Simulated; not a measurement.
# Mg3ZnAg2Pb, PBE: a self-consistent calculation at fixed positions

Program: an electronic-structure code (development build), plane waves with its own PAW datasets. The cell is a stack of two films. It was generated, and needn't be a real material.

## Input

Lengths are in Å, energies in eV and positions fractional. Keys for the starting density, mixing and convergence are left out.

```yaml
crystal:
  lattice:
    - [4.817208, -0.005863, 0.134105]
    - [2.403527, 4.185407, 0.148503]
    - [0.231593, 0.162421, 8.209775]
  atoms:
    - { symbol: Mg, position: [0.299053, 0.604292, 0.379746] }
    - { symbol: Zn, position: [0.623078, 0.940911, 0.160374] }
    - { symbol: Ag, position: [0.310426, 0.603521, 0.059218] }
    - { symbol: Ag, position: [0.963897, 0.271833, 0.265638] }
    - { symbol: Pb, position: [0.268644, 0.291187, 0.734663] }
    - { symbol: Mg, position: [0.612809, 0.621477, 0.858914] }
    - { symbol: Mg, position: [0.920669, 0.971164, 0.602629] }
kpoints:
  mp_grid: { grid: [4, 4, 3], shift: [0.5, 0.5, 0.0] }
magnetization:
  spin_polarized: false
scf:
  occupations: { method: fermi_dirac }
  lower_state_search: "off"
hamiltonian:
  pseudopotentials: { kind: paw }
  xc: pbe
basis:
  ecutwfc: 420
```

## Result

- Free energy: -36176.3500 eV per cell, -5168.0500 eV per atom (its zero depends on the PAW datasets)
- Energy extrapolated to zero smearing: -36176.3051 eV per cell
- Valence electrons: 94
- k-points at the start of the run: 24
- Spin: not polarised

Electrons near each atom are the smooth valence density's integral over a sphere (radii in Å: Mg 1.40, Zn 1.40, Ag 1.40, Pb 1.40). The spheres may overlap, only waves up to 11 Å⁻¹ are summed, and the values aren't ionic charges.

| Atom | Electrons |
|---|---|
| Mg 1 | 8.93 |
| Zn 2 | 11.01 |
| Ag 3 | 18.13 |
| Ag 4 | 17.96 |
| Pb 5 | 12.16 |
| Mg 6 | 9.26 |
| Mg 7 | 8.90 |

Long-wave Fourier components of the smooth valence density, as its integral over the cell times exp(-iG·r), in electrons:

| h k l | d, Å | Re | Im |
|---|---|---|---|
| 0 0 1 | 8.195 | 11.4 | -14.8 |
| 0 1 0 | 4.186 | -11.9 | 0.01 |
| 1 0 0 | 4.179 | -0.44 | -12.3 |
| 1 1 0 | 4.164 | 9.89 | 1.74 |
| 0 0 2 | 4.098 | -16.4 | -9.73 |
| 1 1 1 | 3.819 | -7.17 | -9.27 |
| 0 1 1 | 3.789 | -12.0 | 12.0 |
| 1 0 1 | 3.768 | -15.6 | -9.23 |
| 1 0 -1 | 3.680 | -19.0 | 3.47 |
| 0 1 -1 | 3.670 | -9.53 | 10.1 |
| 1 1 -1 | 3.614 | 4.34 | 4.87 |
| 1 1 2 | 3.026 | 36.4 | 18.3 |
| 0 1 2 | 2.987 | -3.41 | 5.82 |
| 1 0 2 | 2.969 | -8.41 | -9.13 |

This state isn't known to be the ground state.
